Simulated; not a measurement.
# Tl2Ti2P2S10, r2SCAN: a self-consistent calculation at fixed positions

Program: an electronic-structure code (development build), plane waves with its own PAW datasets. The cell is strained, with displaced atoms. It was generated, and needn't be a real material.

## Input

Lengths are in Å, energies in eV and positions fractional. Keys for the starting density, mixing and convergence are left out.

```yaml
crystal:
  lattice:
    - [6.142737, -0.070194, 0.009854]
    - [-0.312672, 7.069375, -0.045277]
    - [-1.137773, -2.614417, 8.36841]
  atoms:
    - { symbol: Tl, position: [0.272183, 0.317048, 0.548108] }
    - { symbol: Tl, position: [0.728609, 0.682836, 0.455073] }
    - { symbol: Ti, position: [0.504963, 0.271961, 0.000311] }
    - { symbol: Ti, position: [0.501817, 0.724974, 0.996183] }
    - { symbol: P, position: [0.721052, 0.104978, 0.267768] }
    - { symbol: P, position: [0.277773, 0.898315, 0.729901] }
    - { symbol: S, position: [0.403194, 0.062383, 0.174851] }
    - { symbol: S, position: [0.603869, 0.937208, 0.820736] }
    - { symbol: S, position: [0.333046, 0.540813, 0.130764] }
    - { symbol: S, position: [0.661888, 0.459213, 0.869747] }
    - { symbol: S, position: [0.846162, 0.307481, 0.170083] }
    - { symbol: S, position: [0.15019, 0.688515, 0.823527] }
    - { symbol: S, position: [0.153777, 0.165106, 0.82366] }
    - { symbol: S, position: [0.837581, 0.833353, 0.173015] }
    - { symbol: S, position: [0.777474, 0.185236, 0.502198] }
    - { symbol: S, position: [0.22993, 0.817899, 0.497062] }
kpoints:
  mp_grid: { grid: [3, 3, 2], shift: [0.0, 0.0, 0.5] }
magnetization:
  spin_polarized: false
scf:
  occupations: { method: fermi_dirac, width: 0.0172 }
  lower_state_search: "off"
hamiltonian:
  pseudopotentials: { kind: paw }
  xc: r2scan
basis:
  ecutwfc: 500
```

## Result

- Free energy: -38515.5827 eV per cell, -2407.2239 eV per atom (its zero depends on the PAW datasets)
- Energy extrapolated to zero smearing: -38515.5827 eV per cell
- Valence electrons: 120
- k-points at the start of the run: 9
- Spin: not polarised

Electrons near each atom are the smooth valence density's integral over a sphere (radii in Å: Tl 1.40, Ti 1.40, P 1.39, S 1.32). The spheres may overlap, only waves up to 11 Å⁻¹ are summed, and the values aren't ionic charges.

| Atom | Electrons |
|---|---|
| Tl 1 | 11.15 |
| Tl 2 | 11.14 |
| Ti 3 | 11.16 |
| Ti 4 | 11.18 |
| P 5 | 5.86 |
| P 6 | 5.79 |
| S 7 | 5.60 |
| S 8 | 5.54 |
| S 9 | 5.39 |
| S 10 | 5.46 |
| S 11 | 5.51 |
| S 12 | 5.47 |
| S 13 | 5.48 |
| S 14 | 5.50 |
| S 15 | 5.50 |
| S 16 | 5.52 |

Long-wave Fourier components of the smooth valence density, as its integral over the cell times exp(-iG·r), in electrons:

| h k l | d, Å | Re | Im |
|---|---|---|---|
| 0 0 1 | 8.353 | 9.71 | 0.63 |
| 0 1 0 | 6.728 | -0.90 | -0.13 |
| 0 1 -1 | 6.256 | -0.14 | -0.11 |
| 1 0 0 | 6.067 | -25.3 | 0.68 |
| 1 0 -1 | 5.293 | -35.3 | 0.61 |
| 1 -1 0 | 4.741 | 7.59 | 0.25 |
| 0 1 1 | 4.598 | -1.49 | -0.26 |
| 1 0 1 | 4.598 | -4.84 | 0.73 |
| 1 1 -1 | 4.399 | 5.33 | 0.37 |
| 1 -1 1 | 4.313 | -4.32 | 0.48 |
| 1 1 0 | 4.302 | -3.49 | 0.00 |
| 0 0 2 | 4.177 | 21.3 | -0.38 |
| 0 1 -2 | 4.164 | -4.52 | 0.12 |
| 1 -1 -1 | 3.956 | -9.68 | -0.39 |

This state isn't known to be the ground state.
